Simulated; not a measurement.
# Sb2Cd2Br2S4, r2SCAN: a self-consistent calculation at fixed positions

Program: an electronic-structure code (development build), plane waves with its own PAW datasets. The cell is a known structure type with other elements put in, at an estimated volume, with no exact symmetry. It was generated, and needn't be a real material.

## Input

Lengths are in Å, energies in eV and positions fractional. Keys for the starting density, mixing and convergence are left out.

```yaml
crystal:
  lattice:
    - [0.00751255, 3.9819149, -0.00391139]
    - [6.65438608, -1.97859494, 0.03167442]
    - [0.14824734, 0.00996766, -9.89379771]
  atoms:
    - { symbol: Sb, position: [0.243479, 0.587616, 0.331042] }
    - { symbol: Sb, position: [0.715285, 0.448885, 0.694222] }
    - { symbol: Cd, position: [0.992562, 0.017563, 0.994228] }
    - { symbol: Cd, position: [0.002458, 0.002161, 0.507361] }
    - { symbol: Br, position: [0.313677, 0.726567, 0.922073] }
    - { symbol: Br, position: [0.622852, 0.297781, 0.088601] }
    - { symbol: S, position: [0.336464, 0.70894, 0.552203] }
    - { symbol: S, position: [0.639184, 0.322785, 0.41941] }
    - { symbol: S, position: [0.886634, 0.873862, 0.258898] }
    - { symbol: S, position: [0.071384, 0.185305, 0.7524] }
kpoints:
  mp_grid: { grid: [5, 3, 2], shift: [0.0, 0.5, 0.0] }
magnetization:
  spin_polarized: false
scf:
  occupations: { method: fermi_dirac }
  lower_state_search: "off"
hamiltonian:
  pseudopotentials: { kind: paw }
  xc: r2scan
basis:
  ecutwfc: 500
```

## Result

- Free energy: -38748.8040 eV per cell, -3874.8804 eV per atom (its zero depends on the PAW datasets)
- Energy extrapolated to zero smearing: -38748.8037 eV per cell
- Valence electrons: 108
- k-points at the start of the run: 16
- Spin: not polarised

Electrons near each atom are the smooth valence density's integral over a sphere (radii in Å: Sb 1.40, Cd 1.40, Br 1.40, S 1.32). The spheres may overlap, only waves up to 11 Å⁻¹ are summed, and the values aren't ionic charges.

| Atom | Electrons |
|---|---|
| Sb 1 | 12.92 |
| Sb 2 | 12.73 |
| Cd 3 | 18.49 |
| Cd 4 | 18.52 |
| Br 5 | 6.05 |
| Br 6 | 6.05 |
| S 7 | 5.39 |
| S 8 | 5.19 |
| S 9 | 5.20 |
| S 10 | 5.24 |

Long-wave Fourier components of the smooth valence density, as the integral over the cell of the density times exp(-iG·r), in electrons:

| h k l | d, Å | Re | Im |
|---|---|---|---|
| 0 0 1 | 9.894 | -10.7 | 1.11 |
| 0 1 0 | 6.658 | 12.1 | -0.01 |
| 0 1 1 | 5.551 | 17.9 | -4.75 |
| 0 1 -1 | 5.497 | 1.49 | -3.28 |
| 0 0 2 | 4.947 | 20.5 | 3.46 |
| 0 1 2 | 3.991 | 27.5 | -1.28 |
| 0 1 -2 | 3.951 | 45.5 | 1.41 |
| 1 0 0 | 3.819 | 26.1 | -0.25 |
| 1 -1 0 | 3.811 | 20.6 | 0.55 |
| 1 0 1 | 3.569 | -8.63 | 2.46 |
| 1 -1 -1 | 3.558 | -7.21 | -2.54 |
| 1 0 -1 | 3.557 | 9.28 | 1.35 |
| 1 -1 1 | 3.555 | 10.8 | 4.60 |
| 0 2 0 | 3.329 | 27.3 | -3.60 |

This state isn't known to be the ground state.
